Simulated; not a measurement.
# KAlS2O8, r2SCAN: a self-consistent calculation at fixed positions

Program: an electronic-structure code (development build), plane waves with its own PAW datasets. The cell is strained, with displaced atoms. It was generated, and needn't be a real material.

## Input

Lengths are in Å, energies in eV and positions fractional. Keys for the starting density, mixing and convergence are left out.

```yaml
crystal:
  lattice:
    - [4.676819, 0.013261, -0.037456]
    - [-2.326925, 4.029898, 0.045551]
    - [-0.063355, 0.052389, 7.868688]
  atoms:
    - { symbol: K, position: [0.925505, 0.939266, 0.003423] }
    - { symbol: Al, position: [0.019533, 0.970159, 0.490516] }
    - { symbol: S, position: [0.319165, 0.684395, 0.229067] }
    - { symbol: S, position: [0.727225, 0.328977, 0.793673] }
    - { symbol: O, position: [0.321562, 0.678019, 0.01679] }
    - { symbol: O, position: [0.671599, 0.306755, 0.990386] }
    - { symbol: O, position: [0.292975, 0.287329, 0.317133] }
    - { symbol: O, position: [0.631608, 0.965832, 0.319678] }
    - { symbol: O, position: [0.982852, 0.671102, 0.310707] }
    - { symbol: O, position: [0.376197, 0.358758, 0.682154] }
    - { symbol: O, position: [0.989092, 0.653166, 0.648175] }
    - { symbol: O, position: [0.714375, 0.978532, 0.695642] }
kpoints:
  mp_grid: { grid: [5, 5, 3], shift: [0.5, 0.0, 0.5] }
magnetization:
  spin_polarized: false
scf:
  occupations: { method: cold, width: 0.0112 }
  lower_state_search: "off"
hamiltonian:
  pseudopotentials: { kind: paw }
  xc: r2scan
basis:
  ecutwfc: 500
```

## Result

- Free energy: -8434.0817 eV per cell, -702.8401 eV per atom (its zero depends on the PAW datasets)
- Energy extrapolated to zero smearing: -8434.0817 eV per cell
- Valence electrons: 72
- k-points at the start of the run: 38
- Spin: not polarised

Electrons near each atom are the smooth valence density's integral over a sphere (radii in Å: K 1.40, Al 1.40, S 1.32, O 0.95). The spheres may overlap, only waves up to 11 Å⁻¹ are summed, and the values aren't ionic charges.

| Atom | Electrons |
|---|---|
| K 1 | 7.97 |
| Al 2 | 2.48 |
| S 3 | 6.96 |
| S 4 | 6.44 |
| O 5 | 5.63 |
| O 6 | 5.73 |
| O 7 | 5.59 |
| O 8 | 5.78 |
| O 9 | 5.72 |
| O 10 | 5.48 |
| O 11 | 5.67 |
| O 12 | 5.55 |

Long-wave Fourier components of the smooth valence density, as the integral over the cell of the density times exp(-iG·r), in electrons:

| h k l | d, Å | Re | Im |
|---|---|---|---|
| 0 0 1 | 7.867 | 4.62 | -1.15 |
| 1 0 0 | 4.057 | 0.57 | 3.94 |
| 0 1 0 | 4.036 | 0.01 | 3.88 |
| 1 -1 0 | 4.036 | -1.55 | 0.51 |
| 0 0 2 | 3.934 | -8.04 | -0.56 |
| 1 -1 -1 | 3.622 | -5.69 | 0.75 |
| 1 0 -1 | 3.616 | 7.13 | 2.85 |
| 0 1 1 | 3.611 | 7.21 | -1.41 |
| 1 0 1 | 3.595 | -9.21 | 3.03 |
| 0 1 -1 | 3.572 | -4.78 | 2.21 |
| 1 -1 1 | 3.562 | 0.64 | 2.92 |
| 1 -1 -2 | 2.846 | -0.92 | -0.52 |
| 0 1 2 | 2.836 | 5.32 | 4.07 |
| 1 0 -2 | 2.834 | 4.42 | 2.61 |

This state isn't known to be the ground state.
